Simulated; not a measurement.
# Bi4Cl4I4, a composed functional: a self-consistent calculation at fixed positions

Program: an electronic-structure code (development build), plane waves with its own PAW datasets. The cell is a known structure type with other elements put in, at an estimated volume. It was generated, and needn't be a real material.

## Input

Lengths are in Å, energies in eV and positions fractional. Keys for the starting density, mixing and convergence are left out.

```yaml
crystal:
  lattice:
    - [8.426368, 0.0, 0.0]
    - [0.0, 10.801072, 0.0]
    - [0.0, 0.0, 4.377334]
  atoms:
    - { symbol: Bi, position: [0.14, 0.138, 0.25] }
    - { symbol: Bi, position: [0.86, 0.862, 0.75] }
    - { symbol: Bi, position: [0.64, 0.362, 0.25] }
    - { symbol: Bi, position: [0.36, 0.638, 0.75] }
    - { symbol: Cl, position: [0.5, 0.79, 0.25] }
    - { symbol: Cl, position: [0.5, 0.21, 0.75] }
    - { symbol: Cl, position: [0.0, 0.71, 0.25] }
    - { symbol: Cl, position: [0.0, 0.29, 0.75] }
    - { symbol: I, position: [0.77, 0.04, 0.25] }
    - { symbol: I, position: [0.23, 0.96, 0.75] }
    - { symbol: I, position: [0.27, 0.46, 0.25] }
    - { symbol: I, position: [0.73, 0.54, 0.75] }
kpoints:
  mp_grid: { grid: [2, 2, 4], shift: [0.0, 0.5, 0.5] }
magnetization:
  spin_polarized: false
scf:
  occupations: { method: fermi_dirac }
  lower_state_search: "off"
hamiltonian:
  pseudopotentials: { kind: paw }
  xc: { exchange: pbe, correlation: lda }
basis:
  ecutwfc: 420
```

## Result

- Free energy: -84668.6194 eV per cell, -7055.7183 eV per atom (its zero depends on the PAW datasets)
- Energy extrapolated to zero smearing: -84668.5322 eV per cell
- Valence electrons: 156
- k-points at the start of the run: 4
- Spin: not polarised

Electrons near each atom are the smooth valence density's integral over a sphere (radii in Å: Bi 1.40, Cl 1.28, I 1.40). The spheres may overlap, only waves up to 11 Å⁻¹ are summed, and the values aren't ionic charges.

| Atom | Electrons |
|---|---|
| Bi 1 | 12.65 |
| Bi 2 | 12.65 |
| Bi 3 | 12.65 |
| Bi 4 | 12.65 |
| Cl 5 | 6.18 |
| Cl 6 | 6.18 |
| Cl 7 | 6.18 |
| Cl 8 | 6.18 |
| I 9 | 15.10 |
| I 10 | 15.10 |
| I 11 | 15.10 |
| I 12 | 15.10 |

Long-wave Fourier components of the smooth valence density, as its integral over the cell times exp(-iG·r), in electrons:

| h k l | d, Å | Re | Im |
|---|---|---|---|
| 1 1 0 | 6.644 | 22.1 | 0.00 |
| 1 -1 0 | 6.644 | 22.1 | 0.00 |
| 0 2 0 | 5.401 | 21.7 | 0.00 |
| 1 2 0 | 4.547 | -7.80 | 0.00 |
| 1 -2 0 | 4.547 | 7.80 | 0.00 |
| 2 0 0 | 4.213 | -36.9 | 0.00 |
| 0 1 1 | 4.057 | -24.4 | 0.00 |
| 0 1 -1 | 4.057 | 24.4 | 0.00 |
| 2 1 0 | 3.925 | -26.4 | 0.00 |
| 2 -1 0 | 3.925 | 26.4 | 0.00 |
| 1 1 1 | 3.655 | 26.3 | 0.00 |
| 1 1 -1 | 3.655 | -26.3 | 0.00 |
| 1 -1 1 | 3.655 | 26.3 | 0.00 |
| 1 -1 -1 | 3.655 | -26.3 | 0.00 |

This state isn't known to be the ground state.
